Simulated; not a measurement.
# O10V4Li2, r2SCAN: a self-consistent calculation at fixed positions

Program: an electronic-structure code (development build), plane waves with its own PAW datasets. The cell is strained, with displaced atoms. It was generated, and needn't be a real material.

## Input

Lengths are in Å, energies in eV and positions fractional. Keys for the starting density, mixing and convergence are left out.

```yaml
crystal:
  lattice:
    - [-11.22400066, 0.21329126, 0.00283621]
    - [0.09350933, -4.86243451, 1.76821372]
    - [-0.09441799, 4.86634746, 1.77897483]
  atoms:
    - { symbol: O, position: [0.87533717, 0.98595865, 0.09390966] }
    - { symbol: O, position: [0.110616, 0.03009284, 0.93828615] }
    - { symbol: O, position: [0.37250938, 0.06337694, 0.95045873] }
    - { symbol: O, position: [0.63656392, 0.97631869, 0.07990561] }
    - { symbol: V, position: [0.60622873, 0.84027809, 0.24450909] }
    - { symbol: V, position: [0.40293357, 0.19596061, 0.76977826] }
    - { symbol: V, position: [0.10316803, 0.20219515, 0.79486306] }
    - { symbol: V, position: [0.90112961, 0.79924017, 0.22926785] }
    - { symbol: O, position: [0.91261641, 0.22671589, 0.75016025] }
    - { symbol: O, position: [0.07771265, 0.7225734, 0.19485524] }
    - { symbol: O, position: [0.42735353, 0.7505334, 0.23045612] }
    - { symbol: O, position: [0.56472904, 0.24891448, 0.74897373] }
    - { symbol: Li, position: [0.24630334, 0.90753722, 0.09335544] }
    - { symbol: Li, position: [0.74813449, 0.06212903, 0.83722837] }
    - { symbol: O, position: [0.76070888, 0.72007272, 0.28176661] }
    - { symbol: O, position: [0.24254474, 0.27390881, 0.70270487] }
kpoints:
  mp_grid: { grid: [2, 5, 5], shift: [0.0, 0.5, 0.5] }
magnetization:
  spin_polarized: false
scf:
  occupations: { method: fermi_dirac }
  lower_state_search: "off"
hamiltonian:
  pseudopotentials: { kind: paw }
  xc: r2scan
basis:
  ecutwfc: 500
```

## Result

- Free energy: -17776.6494 eV per cell, -1111.0406 eV per atom (its zero depends on the PAW datasets)
- Energy extrapolated to zero smearing: -17776.5684 eV per cell
- Valence electrons: 118
- k-points at the start of the run: 26
- Spin: not polarised

Electrons near each atom are the smooth valence density's integral over a sphere (radii in Å: O 0.95, V 1.40, Li 1.40). The spheres may overlap, only waves up to 11 Å⁻¹ are summed, and the values aren't ionic charges.

| Atom | Electrons |
|---|---|
| O 1 | 5.73 |
| O 2 | 5.84 |
| O 3 | 5.83 |
| O 4 | 5.94 |
| V 5 | 14.75 |
| V 6 | 14.67 |
| V 7 | 14.77 |
| V 8 | 14.92 |
| O 9 | 5.85 |
| O 10 | 5.84 |
| O 11 | 5.84 |
| O 12 | 5.91 |
| Li 13 | 3.07 |
| Li 14 | 3.26 |
| O 15 | 5.88 |
| O 16 | 5.81 |

Long-wave Fourier components of the smooth valence density, as its integral over the cell times exp(-iG·r), in electrons:

| h k l | d, Å | Re | Im |
|---|---|---|---|
| 1 0 0 | 11.218 | 1.07 | 0.95 |
| 2 0 0 | 5.609 | 9.82 | 0.47 |
| 0 1 -1 | 4.862 | -49.2 | 1.14 |
| 1 -1 1 | 4.524 | 12.2 | 1.12 |
| 1 1 -1 | 4.400 | -10.9 | -2.18 |
| 2 -1 1 | 3.745 | -15.1 | -1.31 |
| 3 0 0 | 3.739 | -2.31 | -1.93 |
| 2 1 -1 | 3.606 | -10.4 | -2.72 |
| 0 0 1 | 3.335 | 24.6 | -1.24 |
| 0 1 0 | 3.330 | 33.2 | -2.22 |
| 1 0 1 | 3.208 | 26.5 | -3.27 |
| 1 -1 0 | 3.203 | 19.0 | 0.91 |
| 1 0 -1 | 3.185 | -20.8 | -1.81 |
| 1 1 0 | 3.181 | -21.5 | 4.48 |

This state isn't known to be the ground state.
